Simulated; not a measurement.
# Dy2P2O8, PBE: a self-consistent calculation at fixed positions

Program: an electronic-structure code (development build), plane waves with its own PAW datasets. The cell matches entry 9001656 of the Crystallography Open Database, at 1.015 times its volume per atom.

## Input

Lengths are in Å, energies in eV and positions fractional. Keys for the starting density, mixing and convergence are left out.

```yaml
crystal:
  lattice:
    - [-3.470145, 3.470145, 3.034542]
    - [3.470145, -3.470145, 3.034542]
    - [3.470145, 3.470145, -3.034542]
  atoms:
    - { symbol: Dy, position: [0.875, 0.125, 0.75] }
    - { symbol: Dy, position: [0.125, 0.875, 0.25] }
    - { symbol: P, position: [0.625, 0.375, 0.25] }
    - { symbol: P, position: [0.375, 0.625, 0.75] }
    - { symbol: O, position: [0.2922, 0.2162, 0.076] }
    - { symbol: O, position: [0.2162, 0.6402, 0.924] }
    - { symbol: O, position: [0.6402, 0.2162, 0.424] }
    - { symbol: O, position: [0.2162, 0.2922, 0.576] }
    - { symbol: O, position: [0.7078, 0.7838, 0.924] }
    - { symbol: O, position: [0.7838, 0.7078, 0.424] }
    - { symbol: O, position: [0.3598, 0.7838, 0.576] }
    - { symbol: O, position: [0.7838, 0.3598, 0.076] }
kpoints:
  mp_grid: { grid: [4, 4, 4], shift: [0.0, 0.0, 0.0] }
magnetization:
  spin_polarized: false
scf:
  occupations: { method: fermi_dirac }
  lower_state_search: "off"
hamiltonian:
  pseudopotentials: { kind: paw }
  xc: pbe
basis:
  ecutwfc: 420
```

## Result

- Free energy: -27268.0935 eV per cell, -2272.3411 eV per atom (its zero depends on the PAW datasets)
- Energy extrapolated to zero smearing: -27267.2728 eV per cell
- Valence electrons: 98
- k-points at the start of the run: 13
- Spin: not polarised

Electrons near each atom are the smooth valence density's integral over a sphere (radii in Å: Dy 1.40, P 1.39, O 0.95). The spheres may overlap, only waves up to 11 Å⁻¹ are summed, and the values aren't ionic charges.

| Atom | Electrons |
|---|---|
| Dy 1 | 17.84 |
| Dy 2 | 17.84 |
| P 3 | 9.68 |
| P 4 | 9.68 |
| O 5 | 5.91 |
| O 6 | 5.91 |
| O 7 | 5.91 |
| O 8 | 5.91 |
| O 9 | 5.91 |
| O 10 | 5.91 |
| O 11 | 5.91 |
| O 12 | 5.91 |

Long-wave Fourier components of the smooth valence density, as its integral over the cell times exp(-iG·r), in electrons:

| h k l | d, Å | Re | Im |
|---|---|---|---|
| 1 0 -1 | 4.569 | 13.0 | 0.00 |
| 0 1 0 | 4.569 | 13.0 | 0.00 |
| 0 1 -1 | 4.569 | -13.0 | 0.00 |
| 1 0 0 | 4.569 | 13.0 | 0.00 |
| 1 -1 -1 | 3.470 | 39.8 | 0.00 |
| 1 -1 1 | 3.470 | -39.8 | 0.00 |
| 0 1 1 | 2.763 | 5.29 | 0.00 |
| 0 1 -2 | 2.763 | -5.29 | 0.00 |
| 1 0 1 | 2.763 | -5.29 | 0.00 |
| 1 0 -2 | 2.763 | -5.29 | 0.00 |
| 1 -2 0 | 2.763 | -5.29 | 0.00 |
| 1 -2 1 | 2.763 | -5.29 | 0.00 |
| 2 -1 0 | 2.763 | -5.29 | 0.00 |
| 2 -1 -1 | 2.763 | 5.29 | 0.00 |

This state isn't known to be the ground state.
